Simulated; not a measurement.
# Cl6Sc2Cs2, PBE: a self-consistent calculation at fixed positions

Program: an electronic-structure code (development build), plane waves with its own PAW datasets. The cell matches entry 4343633 of the Crystallography Open Database, at 1.015 times its volume per atom.

## Input

Lengths are in Å, energies in eV and positions fractional. Keys for the starting density, mixing and convergence are left out.

```yaml
crystal:
  lattice:
    - [7.385714, 0.0, 0.0]
    - [-3.692857, 6.39622, 0.0]
    - [0.0, 0.0, 6.074373]
  atoms:
    - { symbol: Cl, position: [0.1611, 0.8389, 0.25] }
    - { symbol: Cl, position: [0.3222, 0.1611, 0.75] }
    - { symbol: Cl, position: [0.1611, 0.3222, 0.25] }
    - { symbol: Cl, position: [0.8389, 0.1611, 0.75] }
    - { symbol: Cl, position: [0.6778, 0.8389, 0.25] }
    - { symbol: Cl, position: [0.8389, 0.6778, 0.75] }
    - { symbol: Sc, position: [0.0, 0.0, 0.0] }
    - { symbol: Sc, position: [0.0, 0.0, 0.5] }
    - { symbol: Cs, position: [0.3333, 0.6667, 0.75] }
    - { symbol: Cs, position: [0.6666, 0.3333, 0.25] }
kpoints:
  mp_grid: { grid: [3, 3, 3], shift: [0.0, 0.0, 0.0] }
magnetization:
  spin_polarized: false
scf:
  occupations: { method: fermi_dirac }
  lower_state_search: "off"
hamiltonian:
  pseudopotentials: { kind: paw }
  xc: pbe
total_charge: -2
basis:
  ecutwfc: 420
```

## Result

- Free energy: -22093.1509 eV per cell, -2209.3151 eV per atom (its zero depends on the PAW datasets)
- Energy extrapolated to zero smearing: -22093.0115 eV per cell
- Valence electrons: 84
- k-points at the start of the run: 8
- Spin: not polarised

Electrons near each atom are the smooth valence density's integral over a sphere (radii in Å: Cl 1.28, Sc 1.40, Cs 1.40). The spheres may overlap, only waves up to 11 Å⁻¹ are summed, and the values aren't ionic charges.

| Atom | Electrons |
|---|---|
| Cl 1 | 6.32 |
| Cl 2 | 6.32 |
| Cl 3 | 6.32 |
| Cl 4 | 6.32 |
| Cl 5 | 6.32 |
| Cl 6 | 6.32 |
| Sc 7 | 9.95 |
| Sc 8 | 9.95 |
| Cs 9 | 6.73 |
| Cs 10 | 6.73 |

Long-wave Fourier components of the smooth valence density, as its integral over the cell times exp(-iG·r), in electrons:

| h k l | d, Å | Re | Im |
|---|---|---|---|
| 0 1 0 | 6.396 | 19.9 | 0.00 |
| 1 0 0 | 6.396 | 19.9 | 0.00 |
| 1 -1 0 | 6.396 | 19.9 | 0.00 |
| 0 1 1 | 4.405 | -0.65 | 0.00 |
| 0 1 -1 | 4.405 | 0.65 | 0.00 |
| 1 0 1 | 4.405 | 0.65 | 0.00 |
| 1 0 -1 | 4.405 | -0.65 | 0.00 |
| 1 -1 1 | 4.405 | -0.65 | 0.00 |
| 1 -1 -1 | 4.405 | 0.65 | 0.00 |
| 1 1 0 | 3.693 | 14.6 | 0.00 |
| 1 -2 0 | 3.693 | 14.6 | 0.00 |
| 2 -1 0 | 3.693 | 14.6 | 0.01 |
| 0 2 0 | 3.198 | -1.13 | 0.00 |
| 2 0 0 | 3.198 | -1.12 | 0.00 |

This state isn't known to be the ground state.
